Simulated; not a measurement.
# Pt5, r2SCAN: a self-consistent calculation at fixed positions

Program: an electronic-structure code (development build), plane waves with its own PAW datasets. The cell is a crystal's, with a point defect. It was generated, and needn't be a real material.

## Input

Lengths are in Å, energies in eV and positions fractional. Keys for the starting density, mixing and convergence are left out.

```yaml
crystal:
  lattice:
    - [2.648292, 4.545634, -0.013609]
    - [-2.630913, 4.535601, -0.031958]
    - [0.015045, -0.021571, 4.301232]
  atoms:
    - { symbol: Pt, position: [0.506996, 0.408938, 0.490912] }
    - { symbol: Pt, position: [0.478693, 0.955365, 0.482827] }
    - { symbol: Pt, position: [0.03557, 0.506148, 0.525316] }
    - { symbol: Pt, position: [0.322257, 0.384984, 0.012983] }
    - { symbol: Pt, position: [0.675064, 0.721409, 0.009862] }
kpoints:
  mp_grid: { grid: [4, 4, 4], shift: [0.0, 0.0, 0.5] }
magnetization:
  spin_polarized: false
scf:
  occupations: { method: fermi_dirac }
  lower_state_search: "off"
hamiltonian:
  pseudopotentials: { kind: paw }
  xc: r2scan
basis:
  ecutwfc: 500
```

## Result

- Free energy: -62679.0355 eV per cell, -12535.8071 eV per atom (its zero depends on the PAW datasets)
- Energy extrapolated to zero smearing: -62678.9391 eV per cell
- Valence electrons: 90
- k-points at the start of the run: 32
- Spin: not polarised

Electrons near each atom are the smooth valence density's integral over a sphere (radii in Å: Pt 1.40). The spheres may overlap, only waves up to 11 Å⁻¹ are summed, and the values aren't ionic charges.

| Atom | Electrons |
|---|---|
| Pt 1 | 17.52 |
| Pt 2 | 17.29 |
| Pt 3 | 17.39 |
| Pt 4 | 17.34 |
| Pt 5 | 17.10 |

Long-wave Fourier components of the smooth valence density, as its integral over the cell times exp(-iG·r), in electrons:

| h k l | d, Å | Re | Im |
|---|---|---|---|
| 1 0 0 | 4.572 | -27.1 | -4.57 |
| 0 1 0 | 4.556 | -25.6 | 1.39 |
| 1 1 0 | 4.540 | -29.5 | 10.2 |
| 0 0 1 | 4.301 | -13.5 | -2.08 |
| 0 1 -1 | 3.145 | -0.67 | 7.77 |
| 1 1 -1 | 3.138 | -0.49 | 0.26 |
| 1 0 1 | 3.134 | 1.49 | 7.76 |
| 1 0 -1 | 3.131 | 1.37 | -0.88 |
| 0 1 1 | 3.110 | -0.65 | 4.55 |
| 1 1 1 | 3.107 | -0.79 | -0.46 |
| 1 -1 0 | 2.639 | 6.87 | 4.25 |
| 2 1 0 | 2.630 | 9.10 | -1.10 |
| 1 2 0 | 2.622 | 12.3 | -28.6 |
| 2 0 0 | 2.286 | 13.2 | -2.26 |

This state isn't known to be the ground state.
